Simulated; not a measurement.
# Ba2O6NaOs, PBE: a self-consistent calculation at fixed positions

Program: an electronic-structure code (development build), plane waves with its own PAW datasets. The cell is strained, with displaced atoms. It was generated, and needn't be a real material.

## Input

Lengths are in Å, energies in eV and positions fractional. Keys for the starting density, mixing and convergence are left out.

```yaml
crystal:
  lattice:
    - [-0.02404, 4.192139, 4.117325]
    - [4.227261, -0.06627, 4.159555]
    - [4.042239, 4.049348, 0.118752]
  atoms:
    - { symbol: Ba, position: [0.244686, 0.233179, 0.269153] }
    - { symbol: Ba, position: [0.736672, 0.765069, 0.749552] }
    - { symbol: O, position: [0.791948, 0.220528, 0.22139] }
    - { symbol: O, position: [0.236816, 0.769394, 0.228728] }
    - { symbol: O, position: [0.207218, 0.782187, 0.797017] }
    - { symbol: O, position: [0.749634, 0.226077, 0.803284] }
    - { symbol: O, position: [0.232243, 0.241674, 0.780559] }
    - { symbol: O, position: [0.776796, 0.77737, 0.221435] }
    - { symbol: Na, position: [0.512732, 0.494564, 0.50456] }
    - { symbol: Os, position: [0.999786, 0.00295, 0.008714] }
kpoints:
  mp_grid: { grid: [4, 4, 4], shift: [0.5, 0.0, 0.0] }
magnetization:
  spin_polarized: false
scf:
  occupations: { method: fermi_dirac }
  lower_state_search: "off"
hamiltonian:
  pseudopotentials: { kind: paw }
  xc: pbe
basis:
  ecutwfc: 420
```

## Result

- Free energy: -28179.1419 eV per cell, -2817.9142 eV per atom (its zero depends on the PAW datasets)
- Energy extrapolated to zero smearing: -28179.0644 eV per cell
- Valence electrons: 81
- k-points at the start of the run: 32
- Spin: not polarised

Electrons near each atom are the smooth valence density's integral over a sphere (radii in Å: Ba 1.40, O 0.95, Na 1.40, Os 1.40). The spheres may overlap, only waves up to 11 Å⁻¹ are summed, and the values aren't ionic charges.

| Atom | Electrons |
|---|---|
| Ba 1 | 7.37 |
| Ba 2 | 7.37 |
| O 3 | 5.79 |
| O 4 | 5.70 |
| O 5 | 5.77 |
| O 6 | 5.71 |
| O 7 | 5.69 |
| O 8 | 5.75 |
| Na 9 | 8.67 |
| Os 10 | 16.58 |

Long-wave Fourier components of the smooth valence density, as the integral over the cell of the density times exp(-iG·r), in electrons:

| h k l | d, Å | Re | Im |
|---|---|---|---|
| 0 1 0 | 4.875 | 10.6 | -0.58 |
| 1 0 0 | 4.808 | 8.94 | 0.57 |
| 1 1 1 | 4.775 | 8.20 | -0.56 |
| 0 0 1 | 4.593 | 10.5 | -0.77 |
| 1 0 1 | 4.149 | 18.7 | -1.77 |
| 0 1 1 | 4.140 | 19.4 | -1.18 |
| 1 1 0 | 4.076 | 18.7 | 0.20 |
| 1 -1 0 | 3.008 | 14.3 | -0.28 |
| 1 2 1 | 2.964 | 13.9 | 0.72 |
| 2 1 1 | 2.937 | 13.1 | -0.66 |
| 0 1 -1 | 2.879 | 13.4 | 1.06 |
| 1 1 2 | 2.859 | 13.6 | -0.78 |
| 1 0 -1 | 2.849 | 13.5 | 1.81 |
| 0 2 1 | 2.553 | -3.59 | -0.59 |

This state isn't known to be the ground state.
